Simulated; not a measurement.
# Cr2Bi4, r2SCAN: a self-consistent calculation at fixed positions

Program: an electronic-structure code (development build), plane waves with its own PAW datasets. The cell is a known structure type with other elements put in, at an estimated volume. It was generated, and needn't be a real material.

## Input

Lengths are in Å, energies in eV and positions fractional. Keys for the starting density, mixing and convergence are left out.

```yaml
crystal:
  lattice:
    - [0.0, 5.650905, 0.0]
    - [6.969118, -2.825453, 0.0]
    - [3.017494, 0.0, -6.441654]
  atoms:
    - { symbol: Cr, position: [0.818, 0.636, 0.631] }
    - { symbol: Cr, position: [0.182, 0.364, 0.369] }
    - { symbol: Bi, position: [0.145, 0.29, 0.895] }
    - { symbol: Bi, position: [0.855, 0.71, 0.105] }
    - { symbol: Bi, position: [0.524, 0.048, 0.743] }
    - { symbol: Bi, position: [0.476, 0.952, 0.257] }
kpoints:
  mp_grid: { grid: [4, 3, 3], shift: [0.0, 0.0, 0.5] }
magnetization:
  spin_polarized: false
scf:
  occupations: { method: fermi_dirac }
  lower_state_search: "off"
hamiltonian:
  pseudopotentials: { kind: paw }
  xc: r2scan
basis:
  ecutwfc: 500
```

## Result

- Free energy: -56395.3845 eV per cell, -9399.2308 eV per atom (its zero depends on the PAW datasets)
- Energy extrapolated to zero smearing: -56395.0862 eV per cell
- Valence electrons: 88
- k-points at the start of the run: 19
- Spin: not polarised

Electrons near each atom are the smooth valence density's integral over a sphere (radii in Å: Cr 1.40, Bi 1.40). The spheres may overlap, only waves up to 11 Å⁻¹ are summed, and the values aren't ionic charges.

| Atom | Electrons |
|---|---|
| Cr 1 | 12.50 |
| Cr 2 | 12.50 |
| Bi 3 | 12.63 |
| Bi 4 | 12.63 |
| Bi 5 | 12.61 |
| Bi 6 | 12.61 |

Long-wave Fourier components of the smooth valence density, as its integral over the cell times exp(-iG·r), in electrons:

| h k l | d, Å | Re | Im |
|---|---|---|---|
| 0 0 1 | 6.442 | 1.96 | 0.00 |
| 0 1 0 | 6.311 | 1.42 | 0.00 |
| 0 1 1 | 5.940 | 13.6 | 0.00 |
| 1 0 0 | 5.158 | 1.03 | 0.00 |
| 1 -1 0 | 5.158 | 1.02 | 0.00 |
| 1 0 1 | 4.417 | -2.71 | 0.00 |
| 1 -1 -1 | 4.417 | -2.71 | 0.00 |
| 0 1 -1 | 3.778 | -0.89 | 0.00 |
| 1 0 -1 | 3.724 | 11.8 | 0.00 |
| 1 -1 1 | 3.724 | 11.8 | 0.00 |
| 0 1 2 | 3.541 | 14.4 | 0.00 |
| 1 -2 -1 | 3.522 | 1.43 | 0.00 |
| 1 1 1 | 3.522 | 1.43 | 0.00 |
| 0 2 1 | 3.475 | 8.30 | 0.00 |

This state isn't known to be the ground state.
